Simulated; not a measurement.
# CsO10Ba2Nb3, PBE: a self-consistent calculation at fixed positions

Program: an electronic-structure code (development build), plane waves with its own PAW datasets. The cell is strained, with displaced atoms. It was generated, and needn't be a real material.

## Input

Lengths are in Å, energies in eV and positions fractional. Keys for the starting density, mixing and convergence are left out.

```yaml
crystal:
  lattice:
    - [4.018975, -0.026894, -0.036143]
    - [-0.026894, 3.857488, -0.024295]
    - [-0.141599, -0.095181, 15.778497]
  atoms:
    - { symbol: Cs, position: [0.499349, 0.503216, 0.501221] }
    - { symbol: O, position: [0.995899, 0.995755, 0.402064] }
    - { symbol: O, position: [0.013631, 0.989077, 0.597726] }
    - { symbol: O, position: [0.995404, 0.494876, 0.268966] }
    - { symbol: O, position: [0.494481, 0.010864, 0.269028] }
    - { symbol: O, position: [0.994472, 0.506026, 0.73327] }
    - { symbol: O, position: [0.496498, 0.997692, 0.732676] }
    - { symbol: Ba, position: [0.49859, 0.502247, 0.144493] }
    - { symbol: Ba, position: [0.511125, 0.494001, 0.856515] }
    - { symbol: Nb, position: [0.99689, 0.000733, 0.29204] }
    - { symbol: Nb, position: [0.004834, 0.001572, 0.710757] }
    - { symbol: O, position: [0.004676, 0.0025, 0.123478] }
    - { symbol: O, position: [0.00282, 0.0002, 0.879859] }
    - { symbol: O, position: [0.998392, 0.49026, 0.99922] }
    - { symbol: O, position: [0.500949, 0.99972, 0.000689] }
    - { symbol: Nb, position: [0.002324, 0.999041, 0.002299] }
kpoints:
  mp_grid: { grid: [5, 5, 2], shift: [0.5, 0.0, 0.5] }
magnetization:
  spin_polarized: false
scf:
  occupations: { method: fermi_dirac }
  lower_state_search: "off"
hamiltonian:
  pseudopotentials: { kind: paw }
  xc: pbe
basis:
  ecutwfc: 420
```

## Result

- Free energy: -36920.5056 eV per cell, -2307.5316 eV per atom (its zero depends on the PAW datasets)
- Energy extrapolated to zero smearing: -36920.5056 eV per cell
- Valence electrons: 128
- k-points at the start of the run: 25
- Spin: not polarised

Electrons near each atom are the smooth valence density's integral over a sphere (radii in Å: Cs 1.40, O 0.95, Ba 1.40, Nb 1.40). The spheres may overlap, only waves up to 11 Å⁻¹ are summed, and the values aren't ionic charges.

| Atom | Electrons |
|---|---|
| Cs 1 | 6.70 |
| O 2 | 5.75 |
| O 3 | 5.70 |
| O 4 | 5.80 |
| O 5 | 5.73 |
| O 6 | 5.80 |
| O 7 | 5.74 |
| Ba 8 | 7.43 |
| Ba 9 | 7.43 |
| Nb 10 | 12.31 |
| Nb 11 | 12.17 |
| O 12 | 5.73 |
| O 13 | 5.72 |
| O 14 | 5.84 |
| O 15 | 5.77 |
| Nb 16 | 12.41 |

Long-wave Fourier components of the smooth valence density, as its integral over the cell times exp(-iG·r), in electrons:

| h k l | d, Å | Re | Im |
|---|---|---|---|
| 0 0 1 | 15.776 | 17.5 | -0.17 |
| 0 0 2 | 7.888 | -11.7 | 0.22 |
| 0 0 3 | 5.258 | 19.6 | -0.39 |
| 1 0 0 | 4.018 | 31.1 | -0.36 |
| 0 0 4 | 3.944 | 23.1 | -0.88 |
| 1 0 -1 | 3.911 | 1.16 | 0.40 |
| 1 0 1 | 3.877 | 1.73 | 0.13 |
| 0 1 0 | 3.857 | 30.9 | -0.25 |
| 0 1 -1 | 3.757 | 2.11 | -0.59 |
| 0 1 1 | 3.736 | 0.68 | -1.03 |
| 1 0 -2 | 3.607 | -2.83 | -0.39 |
| 1 0 2 | 3.554 | -4.98 | 0.05 |
| 0 1 -2 | 3.482 | -4.24 | 0.38 |
| 0 1 2 | 3.448 | -3.17 | 0.27 |

This state isn't known to be the ground state.
